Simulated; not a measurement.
# Ge4La4, PBEsol: a self-consistent calculation at fixed positions

Program: an electronic-structure code (development build), plane waves with its own PAW datasets. The cell is strained, with displaced atoms. It was generated, and needn't be a real material.

## Input

Lengths are in Å, energies in eV and positions fractional. Keys for the starting density, mixing and convergence are left out.

```yaml
crystal:
  lattice:
    - [4.533431, 0.048066, -0.083247]
    - [2.194148, -7.097722, -0.0615]
    - [0.123163, -0.019479, -6.44381]
  atoms:
    - { symbol: Ge, position: [0.42705, 0.158511, 0.449949] }
    - { symbol: Ge, position: [0.596264, 0.830236, 0.939692] }
    - { symbol: Ge, position: [0.570582, 0.794946, 0.535056] }
    - { symbol: Ge, position: [0.431776, 0.177309, 0.076074] }
    - { symbol: La, position: [0.062627, 0.877649, 0.242928] }
    - { symbol: La, position: [0.933205, 0.101103, 0.751366] }
    - { symbol: La, position: [0.249491, 0.551105, 0.773956] }
    - { symbol: La, position: [0.800262, 0.434564, 0.284844] }
kpoints:
  mp_grid: { grid: [4, 3, 3], shift: [0.0, 0.5, 0.0] }
magnetization:
  spin_polarized: false
scf:
  occupations: { method: fermi_dirac }
  lower_state_search: "off"
hamiltonian:
  pseudopotentials: { kind: paw }
  xc: pbesol
basis:
  ecutwfc: 420
```

## Result

- Free energy: -41665.3775 eV per cell, -5208.1722 eV per atom (its zero depends on the PAW datasets)
- Energy extrapolated to zero smearing: -41665.2789 eV per cell
- Valence electrons: 100
- k-points at the start of the run: 19
- Spin: not polarised

Electrons near each atom are the smooth valence density's integral over a sphere (radii in Å: Ge 1.40, La 1.40). The spheres may overlap, only waves up to 11 Å⁻¹ are summed, and the values aren't ionic charges.

| Atom | Electrons |
|---|---|
| Ge 1 | 13.10 |
| Ge 2 | 13.05 |
| Ge 3 | 13.06 |
| Ge 4 | 13.09 |
| La 5 | 8.32 |
| La 6 | 8.28 |
| La 7 | 8.20 |
| La 8 | 8.25 |

Long-wave Fourier components of the smooth valence density, as its integral over the cell times exp(-iG·r), in electrons:

| h k l | d, Å | Re | Im |
|---|---|---|---|
| 0 1 0 | 7.120 | 19.6 | 1.46 |
| 0 0 1 | 6.440 | -1.53 | -2.20 |
| 0 1 1 | 4.792 | -8.90 | -1.57 |
| 0 1 -1 | 4.761 | 11.5 | 0.94 |
| 1 0 0 | 4.343 | -26.6 | 1.46 |
| 1 1 0 | 4.291 | -21.6 | 0.13 |
| 1 0 1 | 3.659 | 0.88 | 0.19 |
| 1 1 1 | 3.635 | 1.08 | 9.15 |
| 0 2 0 | 3.560 | -16.3 | -2.53 |
| 1 0 -1 | 3.546 | 2.53 | -0.65 |
| 1 1 -1 | 3.511 | -1.63 | 3.17 |
| 1 -1 0 | 3.312 | 0.88 | 0.61 |
| 1 2 0 | 3.244 | 7.00 | 2.41 |
| 0 0 2 | 3.220 | 13.5 | 3.23 |

This state isn't known to be the ground state.
